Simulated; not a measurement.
# Cu4Tb4, BLYP +U: a self-consistent calculation at fixed positions

Program: an electronic-structure code (development build), plane waves with its own PAW datasets. The cell is strained, with displaced atoms. It was generated, and needn't be a real material.

## Input

Lengths are in Å, energies in eV and positions fractional. Keys for the starting density, mixing and convergence are left out.

```yaml
crystal:
  lattice:
    - [7.230204, 3.507313, 0.126628]
    - [0.012642, 6.98934, 0.074605]
    - [0.045192, 0.037745, 3.396112]
  atoms:
    - { symbol: Cu, position: [0.980228, 0.005797, 0.088232] }
    - { symbol: Cu, position: [0.035554, 0.477465, 0.005241] }
    - { symbol: Cu, position: [0.517217, 0.263573, 0.034125] }
    - { symbol: Cu, position: [0.480056, 0.810453, 0.018414] }
    - { symbol: Tb, position: [0.234462, 0.146034, 0.586721] }
    - { symbol: Tb, position: [0.29698, 0.635877, 0.407198] }
    - { symbol: Tb, position: [0.780065, 0.373719, 0.510815] }
    - { symbol: Tb, position: [0.761502, 0.850892, 0.451652] }
kpoints:
  mp_grid: { grid: [3, 3, 5], shift: [0.0, 0.5, 0.5] }
magnetization:
  spin_polarized: false
scf:
  occupations: { method: fermi_dirac, width: 0.0161 }
hamiltonian:
  pseudopotentials: { kind: paw }
  xc: blyp
  hubbard:
    projectors: all-electron-ortho-atomic
    sites:
      - { species: Cu, l: d, u_eff: 6.42 }
      - { species: Tb, l: f, u_eff: 6.57 }
basis:
  ecutwfc: 420
```

## Result

- Free energy: -66371.1713 eV per cell, -8296.3964 eV per atom (its zero depends on the PAW datasets)
- Energy extrapolated to zero smearing: -66371.1661 eV per cell
- Valence electrons: 152
- k-points at the start of the run: 23
- Spin: not polarised

Electrons near each atom are the smooth valence density's integral over a sphere (radii in Å: Cu 1.40, Tb 1.40). The spheres may overlap, only waves up to 11 Å⁻¹ are summed, and the values aren't ionic charges.

| Atom | Electrons |
|---|---|
| Cu 1 | 18.56 |
| Cu 2 | 18.62 |
| Cu 3 | 18.48 |
| Cu 4 | 18.67 |
| Tb 5 | 16.83 |
| Tb 6 | 16.80 |
| Tb 7 | 16.78 |
| Tb 8 | 16.77 |

Eigenvalues of the Hubbard occupation matrices (for one spin):

- Cu 1 3d: 0.98 0.98 0.98 0.98 0.99
- Cu 2 3d: 0.98 0.98 0.98 0.98 0.98
- Cu 3 3d: 0.98 0.98 0.98 0.99 0.99
- Cu 4 3d: 0.98 0.98 0.98 0.98 0.98
- Tb 5 4f: 0.02 0.02 0.03 1.00 1.00 1.00 1.00
- Tb 6 4f: 0.01 0.02 0.04 1.00 1.00 1.00 1.00
- Tb 7 4f: 0.02 0.03 0.03 1.00 1.00 1.00 1.00
- Tb 8 4f: 0.01 0.02 0.05 1.00 1.00 1.00 1.00

Long-wave Fourier components of the smooth valence density, as its integral over the cell times exp(-iG·r), in electrons:

| h k l | d, Å | Re | Im |
|---|---|---|---|
| 1 0 0 | 7.222 | 0.79 | -1.61 |
| 1 1 0 | 6.298 | -1.25 | -4.14 |
| 0 1 0 | 6.283 | 2.64 | -3.51 |
| 2 1 0 | 3.971 | -8.05 | 0.10 |
| 1 -1 0 | 3.959 | -2.78 | 10.5 |
| 2 0 0 | 3.611 | 11.6 | 9.05 |
| 1 2 0 | 3.494 | 9.54 | -5.08 |
| 0 0 1 | 3.395 | 13.4 | -17.0 |
| 2 2 0 | 3.149 | 8.97 | 11.1 |
| 0 2 0 | 3.141 | -4.75 | 16.0 |
| 1 0 1 | 3.103 | 0.36 | -6.34 |
| 1 0 -1 | 3.042 | -6.74 | -4.25 |
| 1 1 1 | 3.027 | 8.87 | -7.17 |
| 0 1 1 | 2.997 | 14.8 | -5.83 |

This state isn't known to be the ground state.
